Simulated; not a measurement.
# Mg2Fe4O8, PBE +U: a self-consistent calculation at fixed positions

Program: an electronic-structure code (development build), plane waves with its own PAW datasets. The cell matches entry 1011245 of the Crystallography Open Database, at 0.989 times its volume per atom.

## Input

Lengths are in Å, energies in eV and positions fractional. Keys for the starting density, mixing and convergence are left out.

```yaml
crystal:
  lattice:
    - [0.0, 4.16400101, 4.16400101]
    - [4.16400101, 0.0, 4.16400101]
    - [4.16400101, 4.16400101, 0.0]
  atoms:
    - { symbol: Mg, position: [0.0, 0.0, 0.0], spin: 0.0 }
    - { symbol: Mg, position: [0.25, 0.25, 0.25], spin: 0.0 }
    - { symbol: Fe, position: [0.625, 0.625, 0.625], spin: 4.0 }
    - { symbol: Fe, position: [0.125, 0.625, 0.625], spin: 4.0 }
    - { symbol: Fe, position: [0.625, 0.625, 0.125], spin: 4.0 }
    - { symbol: Fe, position: [0.625, 0.125, 0.625], spin: 4.0 }
    - { symbol: O, position: [0.375, 0.375, 0.375], spin: 0.0 }
    - { symbol: O, position: [0.375, 0.875, 0.875], spin: 0.0 }
    - { symbol: O, position: [0.375, 0.375, 0.875], spin: 0.0 }
    - { symbol: O, position: [0.875, 0.375, 0.875], spin: 0.0 }
    - { symbol: O, position: [0.875, 0.375, 0.375], spin: 0.0 }
    - { symbol: O, position: [0.875, 0.875, 0.875], spin: 0.0 }
    - { symbol: O, position: [0.375, 0.875, 0.375], spin: 0.0 }
    - { symbol: O, position: [0.875, 0.875, 0.375], spin: 0.0 }
kpoints:
  mp_grid: { grid: [4, 4, 4], shift: [0.0, 0.0, 0.0] }
magnetization:
  spin_polarized: true
scf:
  occupations: { method: fermi_dirac }
hamiltonian:
  pseudopotentials: { kind: paw }
  xc: pbe
  hubbard:
    projectors: all-electron-ortho-atomic
    sites: [{ species: Fe, l: d, u_eff: 2.98 }]
basis:
  ecutwfc: 420
```

## Result

- Free energy: -26304.6534 eV per cell, -1878.9038 eV per atom (its zero depends on the PAW datasets)
- Energy extrapolated to zero smearing: -26304.6508 eV per cell
- Valence electrons: 132
- k-points at the start of the run: 8
- Spin: collinear
- Total spin moment of the cell: about 20.0 μB

Electrons near each atom are the smooth valence density's integral over a sphere (radii in Å: Mg 1.40, Fe 1.40, O 0.95). The spheres may overlap, only waves up to 11 Å⁻¹ are summed, and the values aren't ionic charges. The spin moments are the program's own, from other spheres that don't overlap.

| Atom | Electrons | Spin moment, μB |
|---|---|---|
| Mg 1 | 11.09 | 0.01 |
| Mg 2 | 11.09 | 0.01 |
| Fe 3 | 15.53 | 3.93 |
| Fe 4 | 15.53 | 3.93 |
| Fe 5 | 15.53 | 3.93 |
| Fe 6 | 15.53 | 3.93 |
| O 7 | 5.75 | 0.32 |
| O 8 | 5.75 | 0.32 |
| O 9 | 5.75 | 0.32 |
| O 10 | 5.75 | 0.32 |
| O 11 | 5.75 | 0.32 |
| O 12 | 5.75 | 0.32 |
| O 13 | 5.75 | 0.32 |
| O 14 | 5.75 | 0.32 |

Long-wave Fourier components of the smooth valence density, as its integral over the cell times exp(-iG·r), in electrons:

| h k l | d, Å | Re | Im |
|---|---|---|---|
| 0 0 1 | 4.808 | -10.7 | 10.7 |
| 0 1 0 | 4.808 | -10.7 | 10.7 |
| 1 0 0 | 4.808 | -10.7 | 10.7 |
| 1 1 1 | 4.808 | -10.7 | -10.7 |
| 0 1 -1 | 2.944 | 14.1 | 0.00 |
| 1 0 -1 | 2.944 | 14.1 | 0.00 |
| 1 1 2 | 2.944 | 14.1 | 0.00 |
| 1 2 1 | 2.944 | 14.1 | 0.00 |
| 1 -1 0 | 2.944 | 14.1 | 0.00 |
| 2 1 1 | 2.944 | 14.1 | 0.00 |
| 0 1 2 | 2.511 | 20.8 | 20.8 |
| 0 2 1 | 2.511 | 20.8 | 20.8 |
| 1 0 2 | 2.511 | 20.8 | 20.8 |
| 1 1 -1 | 2.511 | 20.8 | -20.8 |

This state isn't known to be the ground state.
